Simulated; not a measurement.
# Li2P2S5Ta, a composed functional: a self-consistent calculation at fixed positions

Program: an electronic-structure code (development build), plane waves with its own PAW datasets. The cell is a crystal's, with a point defect. It was generated, and needn't be a real material.

## Input

Lengths are in Å, energies in eV and positions fractional. Keys for the starting density, mixing and convergence are left out.

```yaml
crystal:
  lattice:
    - [5.233355, 3.426, -0.037903]
    - [5.232788, -3.425102, -0.062366]
    - [3.621887, -0.018223, -5.186492]
  atoms:
    - { symbol: Li, position: [0.219236, 0.766216, 0.012779] }
    - { symbol: Li, position: [0.778602, 0.220061, 0.005635] }
    - { symbol: P, position: [0.157183, 0.19077, 0.391083] }
    - { symbol: P, position: [0.826104, 0.873437, 0.55953] }
    - { symbol: S, position: [0.782198, 0.225427, 0.462893] }
    - { symbol: S, position: [0.209275, 0.759654, 0.505381] }
    - { symbol: Ta, position: [0.179592, 0.206832, 0.720698] }
    - { symbol: S, position: [0.813854, 0.756119, 0.360431] }
    - { symbol: S, position: [0.31765, 0.296901, 0.085545] }
    - { symbol: S, position: [0.691622, 0.694294, 0.92187] }
kpoints:
  mp_grid: { grid: [4, 4, 4], shift: [0.0, 0.0, 0.5] }
magnetization:
  spin_polarized: false
scf:
  occupations: { method: fermi_dirac, width: 0.0351 }
  lower_state_search: "off"
hamiltonian:
  pseudopotentials: { kind: paw }
  xc: { exchange: r2scan, correlation: pbe }
basis:
  ecutwfc: 500
```

## Result

- Free energy: -16393.5809 eV per cell, -1639.3581 eV per atom (its zero depends on the PAW datasets)
- Energy extrapolated to zero smearing: -16393.5670 eV per cell
- Valence electrons: 59
- k-points at the start of the run: 32
- Spin: not polarised

Electrons near each atom are the smooth valence density's integral over a sphere (radii in Å: Li 1.40, P 1.39, S 1.32, Ta 1.40). The spheres may overlap, only waves up to 11 Å⁻¹ are summed, and the values aren't ionic charges.

| Atom | Electrons |
|---|---|
| Li 1 | 2.85 |
| Li 2 | 2.97 |
| P 3 | 6.39 |
| P 4 | 6.60 |
| S 5 | 5.82 |
| S 6 | 5.50 |
| Ta 7 | 11.25 |
| S 8 | 5.85 |
| S 9 | 6.11 |
| S 10 | 5.65 |

Long-wave Fourier components of the smooth valence density, as its integral over the cell times exp(-iG·r), in electrons:

| h k l | d, Å | Re | Im |
|---|---|---|---|
| 1 0 0 | 5.351 | 9.19 | -4.65 |
| 0 1 0 | 5.329 | 5.45 | -5.85 |
| 0 0 1 | 5.152 | -6.90 | 4.00 |
| 1 1 1 | 5.008 | 4.47 | -5.62 |
| 0 1 1 | 4.660 | -1.55 | 1.29 |
| 1 0 1 | 4.634 | -2.67 | 1.10 |
| 1 1 0 | 4.262 | -6.86 | -3.08 |
| 1 -1 0 | 3.425 | 11.5 | 1.23 |
| 1 0 -1 | 3.184 | -9.91 | -2.30 |
| 0 1 -1 | 3.166 | -7.54 | -1.97 |
| 1 1 2 | 3.162 | 14.5 | 4.69 |
| 2 1 1 | 3.108 | 6.89 | -4.28 |
| 1 2 1 | 3.107 | 4.77 | -4.54 |
| 1 -1 -1 | 2.862 | 1.69 | -4.84 |

This state isn't known to be the ground state.
